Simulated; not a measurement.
# CoCl2O2H4Gd3NCd, r2SCAN: a self-consistent calculation at fixed positions

Program: an electronic-structure code (development build), plane waves with its own PAW datasets. The cell is a stack of two films. It was generated, and needn't be a real material.

## Input

Lengths are in Å, energies in eV and positions fractional. Keys for the starting density, mixing and convergence are left out.

```yaml
crystal:
  lattice:
    - [5.216914, 0.138253, 0.022618]
    - [-0.318246, 5.201551, 0.037937]
    - [0.038056, 0.067638, 8.810935]
  atoms:
    - { symbol: Co, position: [0.103851, 0.067499, 0.322435] }
    - { symbol: Cl, position: [0.301315, 0.288714, 0.067886] }
    - { symbol: Cl, position: [0.837248, 0.818613, 0.126248] }
    - { symbol: O, position: [0.34786, 0.838716, 0.327391] }
    - { symbol: O, position: [0.866892, 0.319184, 0.326765] }
    - { symbol: H, position: [0.496792, 0.853426, 0.263729] }
    - { symbol: H, position: [0.330742, 0.689774, 0.389133] }
    - { symbol: H, position: [0.705893, 0.31051, 0.389275] }
    - { symbol: H, position: [0.877904, 0.466943, 0.263744] }
    - { symbol: Gd, position: [0.488281, 0.76345, 0.58233] }
    - { symbol: Gd, position: [0.989769, 0.764571, 0.828195] }
    - { symbol: Gd, position: [0.489331, 0.255529, 0.826783] }
    - { symbol: "N", position: [0.496017, 0.765646, 0.827169] }
    - { symbol: Cd, position: [0.993276, 0.256874, 0.58598] }
kpoints:
  mp_grid: { grid: [4, 4, 2], shift: [0.0, 0.5, 0.0] }
magnetization:
  spin_polarized: false
scf:
  occupations: { method: fermi_dirac }
  lower_state_search: standard
hamiltonian:
  pseudopotentials: { kind: paw }
  xc: r2scan
basis:
  ecutwfc: 500
```

## Result

- Free energy: -45171.0251 eV per cell, -3226.5018 eV per atom (its zero depends on the PAW datasets)
- Energy extrapolated to zero smearing: -45170.8191 eV per cell
- Valence electrons: 126
- k-points at the start of the run: 16
- Spin: not polarised

Electrons near each atom are the smooth valence density's integral over a sphere (radii in Å: Co 1.39, Cl 1.28, O 0.95, H 0.66, Gd 1.40, N 1.02, Cd 1.40). The spheres may overlap, only waves up to 11 Å⁻¹ are summed, and the values aren't ionic charges.

| Atom | Electrons |
|---|---|
| Co 1 | 17.17 |
| Cl 2 | 6.34 |
| Cl 3 | 6.26 |
| O 4 | 6.17 |
| O 5 | 6.09 |
| H 6 | 1.07 |
| H 7 | 1.16 |
| H 8 | 0.97 |
| H 9 | 1.10 |
| Gd 10 | 16.09 |
| Gd 11 | 15.80 |
| Gd 12 | 15.96 |
| N 13 | 4.78 |
| Cd 14 | 18.82 |

Long-wave Fourier components of the smooth valence density, as its integral over the cell times exp(-iG·r), in electrons:

| h k l | d, Å | Re | Im |
|---|---|---|---|
| 0 0 1 | 8.810 | -16.6 | 16.5 |
| 1 0 0 | 5.215 | 11.0 | -10.2 |
| 0 1 0 | 5.208 | 16.4 | -4.72 |
| 0 1 1 | 4.513 | -11.3 | -5.68 |
| 1 0 1 | 4.506 | -15.4 | -11.0 |
| 1 0 -1 | 4.470 | -2.50 | 16.8 |
| 0 1 -1 | 4.454 | 0.82 | 17.7 |
| 0 0 2 | 4.405 | -15.7 | 12.3 |
| 1 -1 0 | 3.751 | 10.6 | 5.05 |
| 1 1 0 | 3.623 | 4.16 | -23.1 |
| 1 -1 -1 | 3.456 | 7.62 | -25.6 |
| 1 -1 1 | 3.446 | 12.1 | -37.9 |
| 0 1 2 | 3.388 | -9.44 | 6.93 |
| 1 0 2 | 3.381 | 2.83 | 2.99 |

This state isn't known to be the ground state.
